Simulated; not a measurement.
# PbCrO3, revPBE with spin-orbit coupling: a self-consistent calculation at fixed positions

Program: an electronic-structure code (development build), plane waves with its own PAW datasets. The cell is a known structure type with other elements put in, at an estimated volume. It was generated, and needn't be a real material.

## Input

Lengths are in Å, energies in eV and positions fractional. Keys for the starting density, mixing and convergence are left out.

```yaml
crystal:
  lattice:
    - [3.83677915, 0.0, 0.0]
    - [0.0, 3.83677915, 0.0]
    - [0.0, 0.0, 4.01427813]
  atoms:
    - { symbol: Pb, position: [0.0, 0.0, 0.0] }
    - { symbol: Cr, position: [0.5, 0.5, 0.5325], spin: 3, spin_axis: [1.0, 0.0, 0.0] }
    - { symbol: O, position: [0.5, 0.5, 0.096] }
    - { symbol: O, position: [0.5, 0.0, 0.596] }
    - { symbol: O, position: [0.0, 0.5, 0.596] }
kpoints:
  mp_grid: { grid: [5, 5, 5], shift: [0.5, 0.5, 0.5] }
magnetization:
  noncollinear: true
  spin_orbit: true
scf:
  occupations: { method: fermi_dirac }
hamiltonian:
  pseudopotentials: { kind: paw_fr }
  xc: revpbe
basis:
  ecutwfc: 420
```

## Result

- Free energy: -17042.8404 eV per cell, -3408.5681 eV per atom (its zero depends on the PAW datasets)
- Energy extrapolated to zero smearing: -17042.7983 eV per cell
- Valence electrons: 46
- k-points at the start of the run: 45
- Spin: spinor wavefunctions
- Total spin moment of the cell: about (2.0, 0.0, 0.0) μB

Electrons near each atom are the smooth valence density's integral over a sphere (radii in Å: Pb 1.40, Cr 1.40, O 0.95). The spheres may overlap, only waves up to 11 Å⁻¹ are summed, and the values aren't ionic charges. The spin moments are the program's own, under a smooth weight round each atom that overlaps its neighbours', so an atom can show some of a neighbour's spin and they needn't add up to the total.

| Atom | Electrons | Spin moment (x, y, z), μB |
|---|---|---|
| Pb 1 | 11.86 | 0.00, 0.00, 0.00 |
| Cr 2 | 14.57 | 1.83, 0.00, 0.00 |
| O 3 | 5.68 | 0.18, 0.00, 0.00 |
| O 4 | 5.69 | 0.19, 0.00, 0.00 |
| O 5 | 5.69 | 0.19, 0.00, 0.00 |

Long-wave Fourier components of the smooth valence density, as the integral over the cell of the density times exp(-iG·r), in electrons:

| h k l | d, Å | Re | Im |
|---|---|---|---|
| 0 0 1 | 4.014 | -5.33 | 5.04 |
| 0 1 0 | 3.837 | -6.39 | 0.00 |
| 1 0 0 | 3.837 | -6.39 | 0.00 |
| 0 1 1 | 2.774 | 12.0 | 0.64 |
| 0 1 -1 | 2.774 | 12.0 | -0.64 |
| 1 0 1 | 2.774 | 12.0 | 0.64 |
| 1 0 -1 | 2.774 | 12.0 | -0.64 |
| 1 1 0 | 2.713 | 11.1 | 0.00 |
| 1 -1 0 | 2.713 | 11.1 | 0.00 |
| 1 1 1 | 2.248 | 6.60 | -4.52 |
| 1 1 -1 | 2.248 | 6.60 | 4.52 |
| 1 -1 1 | 2.248 | 6.60 | -4.52 |
| 1 -1 -1 | 2.248 | 6.60 | 4.52 |
| 0 0 2 | 2.007 | 13.6 | -11.2 |

This state isn't known to be the ground state.
